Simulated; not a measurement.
# Sr2Ir4, a composed functional: a self-consistent calculation at fixed positions

Program: an electronic-structure code (development build), plane waves with its own PAW datasets. The cell is strained, with displaced atoms. It was generated, and needn't be a real material.

## Input

Lengths are in Å, energies in eV and positions fractional. Keys for the starting density, mixing and convergence are left out.

```yaml
crystal:
  lattice:
    - [-0.004374, 3.960815, 3.975771]
    - [4.065271, -0.036601, 4.007998]
    - [4.098333, 4.026104, -0.069663]
  atoms:
    - { symbol: Sr, position: [0.996012, 0.007747, 0.991841] }
    - { symbol: Sr, position: [0.278066, 0.231693, 0.24261] }
    - { symbol: Ir, position: [0.651973, 0.587534, 0.626098] }
    - { symbol: Ir, position: [0.141626, 0.626235, 0.637981] }
    - { symbol: Ir, position: [0.633757, 0.617, 0.111722] }
    - { symbol: Ir, position: [0.617611, 0.152303, 0.620045] }
kpoints:
  mp_grid: { grid: [4, 4, 4], shift: [0.0, 0.0, 0.0] }
magnetization:
  spin_polarized: false
scf:
  occupations: { method: fermi_dirac }
  lower_state_search: "off"
hamiltonian:
  pseudopotentials: { kind: paw }
  xc:
    exchange: { pbe: { weight: 1.0, kappa: 0.78, mu: 0.1855 } }
    correlation: pbe
basis:
  ecutwfc: 420
```

## Result

- Free energy: -54575.9763 eV per cell, -9095.9960 eV per atom (its zero depends on the PAW datasets)
- Energy extrapolated to zero smearing: -54575.8723 eV per cell
- Valence electrons: 88
- k-points at the start of the run: 36
- Spin: not polarised

Electrons near each atom are the smooth valence density's integral over a sphere (radii in Å: Sr 1.40, Ir 1.40). The spheres may overlap, only waves up to 11 Å⁻¹ are summed, and the values aren't ionic charges.

| Atom | Electrons |
|---|---|
| Sr 1 | 8.11 |
| Sr 2 | 8.11 |
| Ir 3 | 15.78 |
| Ir 4 | 15.74 |
| Ir 5 | 15.72 |
| Ir 6 | 15.78 |

Long-wave Fourier components of the smooth valence density, as its integral over the cell times exp(-iG·r), in electrons:

| h k l | d, Å | Re | Im |
|---|---|---|---|
| 0 0 1 | 4.731 | -10.5 | 13.9 |
| 0 1 0 | 4.680 | -15.5 | 7.47 |
| 1 0 0 | 4.629 | -12.5 | 13.0 |
| 1 1 1 | 4.622 | -14.3 | -9.15 |
| 0 1 1 | 4.084 | 1.89 | -0.83 |
| 1 1 0 | 4.026 | 3.74 | 0.07 |
| 1 0 1 | 4.011 | 0.76 | 1.30 |
| 1 0 -1 | 2.880 | 8.45 | -0.90 |
| 0 1 -1 | 2.878 | 8.43 | 5.12 |
| 1 1 2 | 2.871 | 8.31 | -4.74 |
| 1 2 1 | 2.854 | 8.92 | -0.57 |
| 1 -1 0 | 2.852 | 7.75 | -6.76 |
| 2 1 1 | 2.806 | 8.66 | 2.93 |
| 0 1 2 | 2.472 | 11.6 | 16.7 |

This state isn't known to be the ground state.
